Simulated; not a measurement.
# Ba2In4Ir2, HSE06: a self-consistent calculation at fixed positions

Program: an electronic-structure code (development build), plane waves with its own PAW datasets. The cell is strained, with displaced atoms. It was generated, and needn't be a real material.

## Input

Lengths are in Å, energies in eV and positions fractional. Keys for the starting density, mixing and convergence are left out.

```yaml
crystal:
  lattice:
    - [4.483976, 0.05267, 0.087704]
    - [2.173593, -5.491451, -0.053204]
    - [-0.159462, -0.135894, -8.156083]
  atoms:
    - { symbol: Ba, position: [0.030983, 0.921074, 0.743403] }
    - { symbol: Ba, position: [0.003702, 0.074884, 0.251852] }
    - { symbol: In, position: [0.333412, 0.331414, 0.9455] }
    - { symbol: In, position: [0.670249, 0.67161, 0.438703] }
    - { symbol: In, position: [0.68587, 0.682793, 0.052087] }
    - { symbol: In, position: [0.378841, 0.316752, 0.535933] }
    - { symbol: Ir, position: [0.774523, 0.462717, 0.754924] }
    - { symbol: Ir, position: [0.209627, 0.547866, 0.233031] }
kpoints:
  mp_grid: { grid: [3, 2, 1], shift: [0, 0, 0] }
magnetization:
  spin_polarized: false
scf:
  occupations: { method: fermi_dirac, width: 0.0778 }
hamiltonian:
  pseudopotentials: { kind: paw }
  xc: hse06
basis:
  ecutwfc: 420
```

## Result

The hybrid ran on the mesh above. Its free energy and density were then corrected to a 4×3×3 mesh, by adding the change that a PBE run showed between the two meshes.

- Free energy: -58192.5872 eV per cell, -7274.0734 eV per atom (its zero depends on the PAW datasets)
- Valence electrons: 106
- k-points at the start of the run: 4
- Spin: not polarised

Electrons near each atom are the smooth valence density's integral over a sphere (radii in Å: Ba 1.40, In 1.40, Ir 1.40). The spheres may overlap, only waves up to 11 Å⁻¹ are summed, and the values aren't ionic charges.

| Atom | Electrons |
|---|---|
| Ba 1 | 7.43 |
| Ba 2 | 7.45 |
| In 3 | 11.55 |
| In 4 | 11.52 |
| In 5 | 11.59 |
| In 6 | 11.51 |
| Ir 7 | 16.00 |
| Ir 8 | 16.09 |

Long-wave Fourier components of the smooth valence density, as its integral over the cell times exp(-iG·r), in electrons:

| h k l | d, Å | Re | Im |
|---|---|---|---|
| 0 0 1 | 8.148 | 1.60 | -1.56 |
| 0 1 0 | 5.514 | -34.9 | 1.17 |
| 0 1 1 | 4.640 | 10.6 | 1.56 |
| 0 1 -1 | 4.497 | -14.9 | 1.24 |
| 1 0 0 | 4.185 | -4.10 | 1.39 |
| 1 1 0 | 4.118 | -8.26 | 1.26 |
| 0 0 2 | 4.074 | -5.90 | 0.44 |
| 1 0 -1 | 3.799 | 16.2 | -0.12 |
| 1 1 -1 | 3.709 | -13.6 | -1.71 |
| 1 0 1 | 3.651 | -10.1 | -3.04 |
| 1 1 1 | 3.642 | 8.11 | 2.93 |
| 0 1 2 | 3.330 | 4.13 | -2.27 |
| 0 1 -2 | 3.225 | 0.56 | -1.46 |
| 1 0 -2 | 2.993 | -22.4 | 2.23 |

This state isn't known to be the ground state.
